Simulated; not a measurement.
# Ta2O6Ag2, LC-ωPBE: a self-consistent calculation at fixed positions

Program: an electronic-structure code (development build), plane waves with its own PAW datasets. The cell matches entry 8103400 of the Crystallography Open Database, at 0.972 times its volume per atom.

## Input

Lengths are in Å, energies in eV and positions fractional. Keys for the starting density, mixing and convergence are left out.

```yaml
crystal:
  lattice:
    - [5.476002, 0.0, 0.0]
    - [-2.738001, 4.742362, 0.0]
    - [0.0, -3.161571, 4.528883]
  atoms:
    - { symbol: Ta, position: [0.0, 0.0, 0.0] }
    - { symbol: Ta, position: [0.5, 0.0, 0.5] }
    - { symbol: O, position: [0.8108, 0.5117, 0.753] }
    - { symbol: O, position: [0.2413, 0.0521, 0.753] }
    - { symbol: O, position: [0.7009, 0.9422, 0.753] }
    - { symbol: O, position: [0.7413, 0.9422, 0.253] }
    - { symbol: O, position: [0.2009, 0.5117, 0.253] }
    - { symbol: O, position: [0.3108, 0.0521, 0.253] }
    - { symbol: Ag, position: [0.2492, 0.4984, 0.7476] }
    - { symbol: Ag, position: [0.7492, 0.4984, 0.2476] }
kpoints:
  mp_grid: { grid: [2, 3, 2], shift: [0, 0, 0] }
magnetization:
  spin_polarized: false
scf:
  occupations: { method: fermi_dirac }
hamiltonian:
  pseudopotentials: { kind: paw }
  xc: lc_wpbe
basis:
  ecutwfc: 420
```

## Result

The hybrid ran on the mesh above. Its free energy and density were then corrected to a 4×5×4 mesh, by adding the change that a PBE run showed between the two meshes.

- Free energy: -38439.5798 eV per cell, -3843.9580 eV per atom (its zero depends on the PAW datasets)
- Valence electrons: 100
- k-points at the start of the run: 8
- Spin: not polarised

Electrons near each atom are the smooth valence density's integral over a sphere (radii in Å: Ta 1.40, O 0.95, Ag 1.40). The spheres may overlap, only waves up to 11 Å⁻¹ are summed, and the values aren't ionic charges.

| Atom | Electrons |
|---|---|
| Ta 1 | 11.89 |
| Ta 2 | 11.89 |
| O 3 | 5.85 |
| O 4 | 5.85 |
| O 5 | 5.85 |
| O 6 | 5.85 |
| O 7 | 5.85 |
| O 8 | 5.85 |
| Ag 9 | 17.88 |
| Ag 10 | 17.88 |

Long-wave Fourier components of the smooth valence density, as its integral over the cell times exp(-iG·r), in electrons:

| h k l | d, Å | Re | Im |
|---|---|---|---|
| 0 1 0 | 3.889 | -4.29 | 0.83 |
| 1 0 -1 | 3.889 | -4.28 | -0.83 |
| 1 -1 1 | 3.889 | -4.28 | 0.83 |
| 0 1 -2 | 2.761 | 27.7 | -1.74 |
| 1 0 1 | 2.761 | 27.7 | 1.74 |
| 1 -1 -1 | 2.761 | 27.7 | -1.74 |
| 1 1 -1 | 2.738 | 25.6 | 0.00 |
| 1 -2 1 | 2.738 | 25.6 | 0.00 |
| 2 -1 0 | 2.738 | 25.6 | 0.00 |
| 1 1 0 | 2.343 | -9.68 | 0.20 |
| 1 -2 0 | 2.343 | 9.68 | 0.20 |
| 1 1 -2 | 2.343 | 9.68 | 0.20 |
| 1 -2 2 | 2.343 | -9.68 | 0.20 |
| 2 -1 1 | 2.343 | 9.68 | -0.20 |

This state isn't known to be the ground state.
